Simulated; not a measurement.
# Na2, a composed functional: a self-consistent calculation at fixed positions

Program: an electronic-structure code (development build), plane waves with its own PAW datasets. The cell is a known structure type with other elements put in, then strained and with its atoms displaced. It was generated, and needn't be a real material.

## Input

Lengths are in Å, energies in eV and positions fractional. Keys for the starting density, mixing and convergence are left out.

```yaml
crystal:
  lattice:
    - [1.512918, 2.677424, -0.001821]
    - [-1.515568, 2.678954, 0.03749]
    - [-0.06348, 0.033255, 5.077432]
  atoms:
    - { symbol: Na, position: [0.365663, 0.302434, 0.239285] }
    - { symbol: Na, position: [0.414719, 0.773476, 0.776888] }
kpoints:
  mp_grid: { grid: [7, 7, 4], shift: [0.5, 0.5, 0.5] }
magnetization:
  spin_polarized: false
scf:
  occupations: { method: fermi_dirac }
  lower_state_search: "off"
hamiltonian:
  pseudopotentials: { kind: paw }
  xc: { exchange: r2scan, correlation: pbe }
basis:
  ecutwfc: 500
```

## Result

- Free energy: -2976.1466 eV per cell, -1488.0733 eV per atom (its zero depends on the PAW datasets)
- Energy extrapolated to zero smearing: -2976.1349 eV per cell
- Valence electrons: 18
- k-points at the start of the run: 98
- Spin: not polarised

Electrons near each atom are the smooth valence density's integral over a sphere (radii in Å: Na 1.40). The spheres may overlap, only waves up to 11 Å⁻¹ are summed, and the values aren't ionic charges.

| Atom | Electrons |
|---|---|
| Na 1 | 8.43 |
| Na 2 | 8.43 |

Long-wave Fourier components of the smooth valence density, as its integral over the cell times exp(-iG·r), in electrons:

| h k l | d, Å | Re | Im |
|---|---|---|---|
| 0 0 1 | 5.076 | 1.84 | -0.09 |
| 1 1 0 | 2.678 | -0.71 | -0.34 |
| 0 1 0 | 2.637 | -1.10 | 0.27 |
| 1 0 0 | 2.635 | -9.49 | -7.84 |
| 0 0 2 | 2.538 | -11.9 | 1.21 |
| 1 1 1 | 2.382 | 10.8 | 4.57 |
| 0 1 1 | 2.368 | -11.4 | 3.39 |
| 1 1 -1 | 2.356 | -10.4 | -5.69 |
| 1 0 -1 | 2.354 | 0.32 | 0.29 |
| 1 0 1 | 2.324 | -2.53 | -1.88 |
| 0 1 -1 | 2.313 | 11.3 | -2.14 |
| 0 1 2 | 1.855 | -1.37 | 0.48 |
| 1 1 2 | 1.854 | 2.79 | 1.02 |
| 1 0 -2 | 1.842 | 7.02 | 7.11 |

This state isn't known to be the ground state.
